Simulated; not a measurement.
# Se2CuSc, PBE0: a self-consistent calculation at fixed positions

Program: an electronic-structure code (development build), plane waves with its own PAW datasets. The cell is a known structure type with other elements put in, at an estimated volume. It was generated, and needn't be a real material.

## Input

Lengths are in Å, energies in eV and positions fractional. Keys for the starting density, mixing and convergence are left out.

```yaml
crystal:
  lattice:
    - [1.919819, 3.32522, 0.0]
    - [-1.919819, 3.32522, 0.0]
    - [0.0, 0.0, 6.271692]
  atoms:
    - { symbol: Se, position: [0.3333, 0.3334, 0.776] }
    - { symbol: Se, position: [0.6667, 0.6666, 0.2542] }
    - { symbol: Cu, position: [0.3333, 0.3334, 0.4126] }
    - { symbol: Sc, position: [0.0, 0.0, 0.0] }
kpoints:
  mp_grid: { grid: [3, 3, 2], shift: [0, 0, 0] }
magnetization:
  spin_polarized: false
scf:
  occupations: { method: fermi_dirac, width: 0.0249 }
hamiltonian:
  pseudopotentials: { kind: paw }
  xc: pbe0
basis:
  ecutwfc: 420
```

## Result

The hybrid ran on the mesh above. Its free energy and density were then corrected to a 5×5×3 mesh, by adding the change that a PBE run showed between the two meshes.

- Free energy: -19706.5005 eV per cell, -4926.6251 eV per atom (its zero depends on the PAW datasets)
- Valence electrons: 62
- k-points at the start of the run: 8
- Spin: not polarised

Electrons near each atom are the smooth valence density's integral over a sphere (radii in Å: Se 1.40, Cu 1.40, Sc 1.40). The spheres may overlap, only waves up to 11 Å⁻¹ are summed, and the values aren't ionic charges.

| Atom | Electrons |
|---|---|
| Se 1 | 15.29 |
| Se 2 | 15.32 |
| Cu 3 | 18.71 |
| Sc 4 | 9.51 |

Long-wave Fourier components of the smooth valence density, as its integral over the cell times exp(-iG·r), in electrons:

| h k l | d, Å | Re | Im |
|---|---|---|---|
| 0 0 1 | 6.272 | -3.85 | -9.36 |
| 0 1 0 | 3.325 | -12.5 | -13.2 |
| 1 1 0 | 3.325 | -12.5 | 13.2 |
| 1 0 0 | 3.325 | -12.5 | -13.2 |
| 0 0 2 | 3.136 | -8.58 | 17.5 |
| 0 1 1 | 2.938 | 23.5 | 12.8 |
| 0 1 -1 | 2.938 | -0.45 | 5.07 |
| 1 0 1 | 2.938 | 23.5 | 12.8 |
| 1 0 -1 | 2.938 | -0.46 | 5.08 |
| 1 1 1 | 2.938 | -0.46 | -5.08 |
| 1 1 -1 | 2.938 | 23.5 | -12.8 |
| 0 1 2 | 2.281 | 22.3 | -12.6 |
| 0 1 -2 | 2.281 | -1.37 | 1.90 |
| 1 0 2 | 2.281 | 22.4 | -12.6 |

This state isn't known to be the ground state.
